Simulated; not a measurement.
# Rh3Cr3As3, PBE: a self-consistent calculation at fixed positions

Program: an electronic-structure code (development build), plane waves with its own PAW datasets. The cell matches entry 1008980 of the Crystallography Open Database, at 1.023 times its volume per atom.

## Input

Lengths are in Å, energies in eV and positions fractional. Keys for the starting density, mixing and convergence are left out.

```yaml
crystal:
  lattice:
    - [6.432736, 0.0, 0.0]
    - [-3.216368, 5.570917, 0.0]
    - [0.0, 0.0, 3.746383]
  atoms:
    - { symbol: Rh, position: [0.261, 0.0, 0.0] }
    - { symbol: Rh, position: [0.739, 0.739, 0.0] }
    - { symbol: Rh, position: [0.0, 0.261, 0.0] }
    - { symbol: Cr, position: [0.588, 0.0, 0.5] }
    - { symbol: Cr, position: [0.412, 0.412, 0.5] }
    - { symbol: Cr, position: [0.0, 0.588, 0.5] }
    - { symbol: As, position: [0.0, 0.0, 0.5] }
    - { symbol: As, position: [0.3333, 0.6667, 0.0] }
    - { symbol: As, position: [0.6667, 0.3333, 0.0] }
kpoints:
  mp_grid: { grid: [3, 3, 5], shift: [0.0, 0.0, 0.5] }
magnetization:
  spin_polarized: false
scf:
  occupations: { method: fermi_dirac }
  lower_state_search: "off"
hamiltonian:
  pseudopotentials: { kind: paw }
  xc: pbe
basis:
  ecutwfc: 420
```

## Result

- Free energy: -43910.6181 eV per cell, -4878.9576 eV per atom (its zero depends on the PAW datasets)
- Energy extrapolated to zero smearing: -43910.3842 eV per cell
- Valence electrons: 138
- k-points at the start of the run: 12
- Spin: not polarised

Electrons near each atom are the smooth valence density's integral over a sphere (radii in Å: Rh 1.40, Cr 1.40, As 1.40). The spheres may overlap, only waves up to 11 Å⁻¹ are summed, and the values aren't ionic charges.

| Atom | Electrons |
|---|---|
| Rh 1 | 16.51 |
| Rh 2 | 16.51 |
| Rh 3 | 16.51 |
| Cr 4 | 13.18 |
| Cr 5 | 13.18 |
| Cr 6 | 13.18 |
| As 7 | 14.57 |
| As 8 | 14.54 |
| As 9 | 14.54 |

Long-wave Fourier components of the smooth valence density, as its integral over the cell times exp(-iG·r), in electrons:

| h k l | d, Å | Re | Im |
|---|---|---|---|
| 1 0 0 | 5.571 | 4.08 | 0.00 |
| 0 1 0 | 5.571 | 4.08 | 0.00 |
| 1 -1 0 | 5.571 | 4.06 | 0.00 |
| 0 0 1 | 3.746 | 17.0 | 0.00 |
| 1 1 0 | 3.216 | 6.27 | -5.17 |
| 2 -1 0 | 3.216 | 6.27 | 5.17 |
| 1 -2 0 | 3.216 | 6.27 | -5.17 |
| 0 1 1 | 3.109 | -4.32 | 0.00 |
| 0 1 -1 | 3.109 | -4.32 | 0.00 |
| 1 0 1 | 3.109 | -4.32 | 0.00 |
| 1 0 -1 | 3.109 | -4.32 | 0.00 |
| 1 -1 1 | 3.109 | -4.33 | 0.00 |
| 1 -1 -1 | 3.109 | -4.33 | 0.00 |
| 2 0 0 | 2.785 | 6.94 | 0.00 |

This state isn't known to be the ground state.
